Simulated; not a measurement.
# Pb4Cr4N4, a composed functional: a self-consistent calculation at fixed positions

Program: an electronic-structure code (development build), plane waves with its own PAW datasets. The cell is a known structure type with other elements put in, then strained and with its atoms displaced. It was generated, and needn't be a real material.

## Input

Lengths are in Å, energies in eV and positions fractional. Keys for the starting density, mixing and convergence are left out.

```yaml
crystal:
  lattice:
    - [4.872186, 0.012493, -0.132127]
    - [0.012493, 4.788888, 0.024322]
    - [-0.227049, 0.041795, 8.308986]
  atoms:
    - { symbol: Pb, position: [0.008063, 0.490967, 0.674065] }
    - { symbol: Pb, position: [0.499619, 0.002905, 0.676032] }
    - { symbol: Pb, position: [0.989228, 0.004247, 0.323493] }
    - { symbol: Pb, position: [0.498171, 0.491895, 0.324908] }
    - { symbol: Cr, position: [0.002521, 0.004498, 0.912471] }
    - { symbol: Cr, position: [0.505374, 0.507506, 0.915738] }
    - { symbol: Cr, position: [0.005535, 0.495546, 0.095115] }
    - { symbol: Cr, position: [0.499431, 0.0045, 0.095454] }
    - { symbol: "N", position: [0.991616, 0.006322, 0.624675] }
    - { symbol: "N", position: [0.499264, 0.497809, 0.624226] }
    - { symbol: "N", position: [0.996916, 0.499605, 0.368634] }
    - { symbol: "N", position: [0.506937, 0.008514, 0.367251] }
kpoints:
  mp_grid: { grid: [4, 4, 2], shift: [0.0, 0.5, 0.5] }
magnetization:
  spin_polarized: false
scf:
  occupations: { method: fermi_dirac }
  lower_state_search: "off"
hamiltonian:
  pseudopotentials: { kind: paw }
  xc: { exchange: r2scan, correlation: pbe }
basis:
  ecutwfc: 500
```

## Result

- Free energy: -62729.0568 eV per cell, -5227.4214 eV per atom (its zero depends on the PAW datasets)
- Energy extrapolated to zero smearing: -62728.8604 eV per cell
- Valence electrons: 132
- k-points at the start of the run: 16
- Spin: not polarised

Electrons near each atom are the smooth valence density's integral over a sphere (radii in Å: Pb 1.40, Cr 1.40, N 1.02). The spheres may overlap, only waves up to 11 Å⁻¹ are summed, and the values aren't ionic charges.

| Atom | Electrons |
|---|---|
| Pb 1 | 11.97 |
| Pb 2 | 11.97 |
| Pb 3 | 12.00 |
| Pb 4 | 12.00 |
| Cr 5 | 12.94 |
| Cr 6 | 12.93 |
| Cr 7 | 12.99 |
| Cr 8 | 13.00 |
| N 9 | 4.70 |
| N 10 | 4.70 |
| N 11 | 4.72 |
| N 12 | 4.73 |

Long-wave Fourier components of the smooth valence density, as its integral over the cell times exp(-iG·r), in electrons:

| h k l | d, Å | Re | Im |
|---|---|---|---|
| 0 0 1 | 8.299 | 8.21 | -1.67 |
| 1 0 0 | 4.867 | -0.04 | 0.27 |
| 0 1 0 | 4.789 | 0.02 | -2.53 |
| 1 0 -1 | 4.302 | -0.81 | -0.68 |
| 0 1 1 | 4.166 | -0.41 | 0.82 |
| 0 0 2 | 4.150 | -4.79 | -1.28 |
| 0 1 -1 | 4.129 | 0.58 | 0.44 |
| 1 0 1 | 4.102 | 0.52 | -0.34 |
| 1 1 0 | 3.423 | -0.06 | 0.38 |
| 1 -1 0 | 3.404 | 0.00 | 1.95 |
| 1 0 -2 | 3.246 | 1.04 | -0.10 |
| 1 -1 -1 | 3.201 | 0.92 | -3.04 |
| 1 1 -1 | 3.199 | -1.17 | -4.25 |
| 0 1 2 | 3.152 | -1.39 | 0.81 |

This state isn't known to be the ground state.
